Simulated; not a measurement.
# Ge2O6Li4, LDA: a self-consistent calculation at fixed positions

Program: an electronic-structure code (development build), plane waves with its own PAW datasets. The cell matches entry 8103600 of the Crystallography Open Database, at 1.046 times its volume per atom.

## Input

Lengths are in Å, energies in eV and positions fractional. Keys for the starting density, mixing and convergence are left out.

```yaml
crystal:
  lattice:
    - [0.0, 5.563627, 0.0]
    - [4.889617, -2.781813, 0.0]
    - [0.0, 0.0, -4.916009]
  atoms:
    - { symbol: Ge, position: [0.1782, 0.0, 0.5] }
    - { symbol: Ge, position: [0.8218, 0.0, 0.0] }
    - { symbol: O, position: [0.1315, 0.0, 0.1297] }
    - { symbol: O, position: [0.8685, 0.0, 0.6297] }
    - { symbol: Li, position: [0.5198, 0.3516, 0.9847] }
    - { symbol: Li, position: [0.4802, 0.6484, 0.4847] }
    - { symbol: Li, position: [0.1682, 0.6484, 0.9847] }
    - { symbol: Li, position: [0.8318, 0.3516, 0.4847] }
    - { symbol: O, position: [0.4695, 0.3044, 0.5914] }
    - { symbol: O, position: [0.5305, 0.6956, 0.0914] }
    - { symbol: O, position: [0.1651, 0.6956, 0.5914] }
    - { symbol: O, position: [0.8349, 0.3044, 0.0914] }
kpoints:
  mp_grid: { grid: [4, 4, 4], shift: [0.0, 0.5, 0.5] }
magnetization:
  spin_polarized: false
scf:
  occupations: { method: fermi_dirac, width: 0.0575 }
  lower_state_search: "off"
hamiltonian:
  pseudopotentials: { kind: paw }
  xc: lda
basis:
  ecutwfc: 420
```

## Result

- Free energy: -12578.6393 eV per cell, -1048.2199 eV per atom (its zero depends on the PAW datasets)
- Energy extrapolated to zero smearing: -12578.6393 eV per cell
- Valence electrons: 76
- k-points at the start of the run: 12
- Spin: not polarised

Electrons near each atom are the smooth valence density's integral over a sphere (radii in Å: Ge 1.40, O 0.95, Li 1.40). The spheres may overlap, only waves up to 11 Å⁻¹ are summed, and the values aren't ionic charges.

| Atom | Electrons |
|---|---|
| Ge 1 | 14.75 |
| Ge 2 | 14.75 |
| O 3 | 5.73 |
| O 4 | 5.73 |
| Li 5 | 3.46 |
| Li 6 | 3.46 |
| Li 7 | 3.46 |
| Li 8 | 3.46 |
| O 9 | 5.73 |
| O 10 | 5.73 |
| O 11 | 5.73 |
| O 12 | 5.73 |

Long-wave Fourier components of the smooth valence density, as its integral over the cell times exp(-iG·r), in electrons:

| h k l | d, Å | Re | Im |
|---|---|---|---|
| 0 1 0 | 4.890 | 21.1 | 0.00 |
| 1 0 0 | 4.836 | 9.86 | 0.00 |
| 1 -1 0 | 4.836 | 9.86 | 0.00 |
| 1 0 1 | 3.447 | 0.75 | 19.1 |
| 1 0 -1 | 3.447 | -0.75 | 19.1 |
| 1 -1 1 | 3.447 | 0.75 | 19.1 |
| 1 -1 -1 | 3.447 | -0.75 | 19.1 |
| 1 1 0 | 2.812 | 24.7 | 0.00 |
| 1 -2 0 | 2.812 | 24.7 | 0.00 |
| 2 -1 0 | 2.782 | -26.2 | 0.00 |
| 0 0 2 | 2.458 | 29.4 | -20.5 |
| 0 2 0 | 2.445 | 10.4 | 0.00 |
| 1 1 1 | 2.441 | -11.9 | 5.48 |
| 1 1 -1 | 2.441 | 11.9 | 5.48 |

This state isn't known to be the ground state.
